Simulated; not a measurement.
# CaSe, r2SCAN: a self-consistent calculation at fixed positions

Program: an electronic-structure code (development build), plane waves with its own PAW datasets. The cell is strained, with displaced atoms. It was generated, and needn't be a real material.

## Input

Lengths are in Å, energies in eV and positions fractional. Keys for the starting density, mixing and convergence are left out.

```yaml
crystal:
  lattice:
    - [-0.026839, 2.868582, 2.841039]
    - [2.776623, -0.008733, 2.822933]
    - [2.815184, 2.889037, -0.047293]
  atoms:
    - { symbol: Ca, position: [0.987397, 0.036081, 0.036051] }
    - { symbol: Se, position: [0.485911, 0.474499, 0.484623] }
kpoints:
  mp_grid: { grid: [6, 6, 5], shift: [0.0, 0.5, 0.0] }
magnetization:
  spin_polarized: false
scf:
  occupations: { method: gaussian, width: 0.238 }
  lower_state_search: "off"
hamiltonian:
  pseudopotentials: { kind: paw }
  xc: r2scan
basis:
  ecutwfc: 500
```

## Result

- Free energy: -7303.8562 eV per cell, -3651.9281 eV per atom (its zero depends on the PAW datasets)
- Energy extrapolated to zero smearing: -7303.8562 eV per cell
- Valence electrons: 26
- k-points at the start of the run: 90
- Spin: not polarised

Electrons near each atom are the smooth valence density's integral over a sphere (radii in Å: Ca 1.40, Se 1.40). The spheres may overlap, only waves up to 11 Å⁻¹ are summed, and the values aren't ionic charges.

| Atom | Electrons |
|---|---|
| Ca 1 | 8.62 |
| Se 2 | 15.30 |

Long-wave Fourier components of the smooth valence density, as its integral over the cell times exp(-iG·r), in electrons:

| h k l | d, Å | Re | Im |
|---|---|---|---|
| 0 0 1 | 3.331 | -5.75 | -2.51 |
| 1 0 0 | 3.299 | -5.59 | -0.55 |
| 0 1 0 | 3.270 | -5.59 | -3.22 |
| 1 1 1 | 3.257 | -5.30 | -6.15 |
| 1 0 1 | 2.883 | 15.9 | 1.18 |
| 1 1 0 | 2.855 | 15.6 | 1.84 |
| 0 1 1 | 2.809 | 14.9 | 0.38 |
| 0 1 -1 | 2.039 | 11.6 | 0.50 |
| 1 0 -1 | 2.026 | 11.3 | 1.02 |
| 2 1 1 | 2.018 | 10.6 | 2.23 |
| 1 1 2 | 2.016 | 10.0 | 1.30 |
| 1 -1 0 | 2.008 | 11.2 | 0.51 |
| 1 2 1 | 1.980 | 9.60 | 1.73 |
| 1 0 2 | 1.743 | -3.74 | -2.90 |

This state isn't known to be the ground state.
